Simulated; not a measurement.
# ReI6Rb2, PBE: a self-consistent calculation at fixed positions

Program: an electronic-structure code (development build), plane waves with its own PAW datasets. The cell is a known structure type with other elements put in, then strained and with its atoms displaced. It was generated, and needn't be a real material.

## Input

Lengths are in Å, energies in eV and positions fractional. Keys for the starting density, mixing and convergence are left out.

```yaml
crystal:
  lattice:
    - [-0.025223, 5.737784, 5.775464]
    - [5.760268, -0.025131, 5.775371]
    - [5.773937, 5.751361, -0.0388]
  atoms:
    - { symbol: Re, position: [0.035476, 0.999893, 0.961787] }
    - { symbol: I, position: [0.76422, 0.240969, 0.239945] }
    - { symbol: I, position: [0.240446, 0.771475, 0.221829] }
    - { symbol: I, position: [0.251231, 0.712689, 0.761474] }
    - { symbol: I, position: [0.755497, 0.260631, 0.722602] }
    - { symbol: I, position: [0.215962, 0.212024, 0.794235] }
    - { symbol: I, position: [0.745495, 0.720502, 0.23779] }
    - { symbol: Rb, position: [0.227489, 0.288388, 0.238912] }
    - { symbol: Rb, position: [0.714353, 0.768287, 0.778334] }
kpoints:
  mp_grid: { grid: [3, 3, 3], shift: [0.5, 0.0, 0.5] }
magnetization:
  spin_polarized: false
scf:
  occupations: { method: fermi_dirac }
  lower_state_search: "off"
hamiltonian:
  pseudopotentials: { kind: paw }
  xc: pbe
basis:
  ecutwfc: 420
```

## Result

- Free energy: -62483.7049 eV per cell, -6942.6339 eV per atom (its zero depends on the PAW datasets)
- Energy extrapolated to zero smearing: -62483.5317 eV per cell
- Valence electrons: 135
- k-points at the start of the run: 14
- Spin: not polarised

Electrons near each atom are the smooth valence density's integral over a sphere (radii in Å: Re 1.40, I 1.40, Rb 1.40). The spheres may overlap, only waves up to 11 Å⁻¹ are summed, and the values aren't ionic charges.

| Atom | Electrons |
|---|---|
| Re 1 | 13.52 |
| I 2 | 15.05 |
| I 3 | 15.11 |
| I 4 | 15.06 |
| I 5 | 15.05 |
| I 6 | 15.33 |
| I 7 | 15.06 |
| Rb 8 | 7.43 |
| Rb 9 | 7.43 |

Long-wave Fourier components of the smooth valence density, as its integral over the cell times exp(-iG·r), in electrons:

| h k l | d, Å | Re | Im |
|---|---|---|---|
| 0 0 1 | 6.696 | 21.9 | 2.27 |
| 0 1 0 | 6.675 | 11.3 | -0.02 |
| 1 0 0 | 6.675 | 17.5 | -2.42 |
| 1 1 1 | 6.637 | 9.62 | -0.08 |
| 1 1 0 | 5.795 | 28.8 | -12.0 |
| 0 1 1 | 5.780 | 27.3 | 7.45 |
| 1 0 1 | 5.757 | 28.1 | -7.89 |
| 1 0 -1 | 4.106 | -3.72 | -10.4 |
| 0 1 -1 | 4.098 | -1.95 | -0.93 |
| 1 -1 0 | 4.083 | -3.91 | 1.40 |
| 1 2 1 | 4.078 | -0.34 | -19.5 |
| 1 1 2 | 4.075 | -3.97 | -3.97 |
| 2 1 1 | 4.070 | -2.21 | -10.8 |
| 1 1 -1 | 3.504 | 4.35 | -6.81 |

This state isn't known to be the ground state.
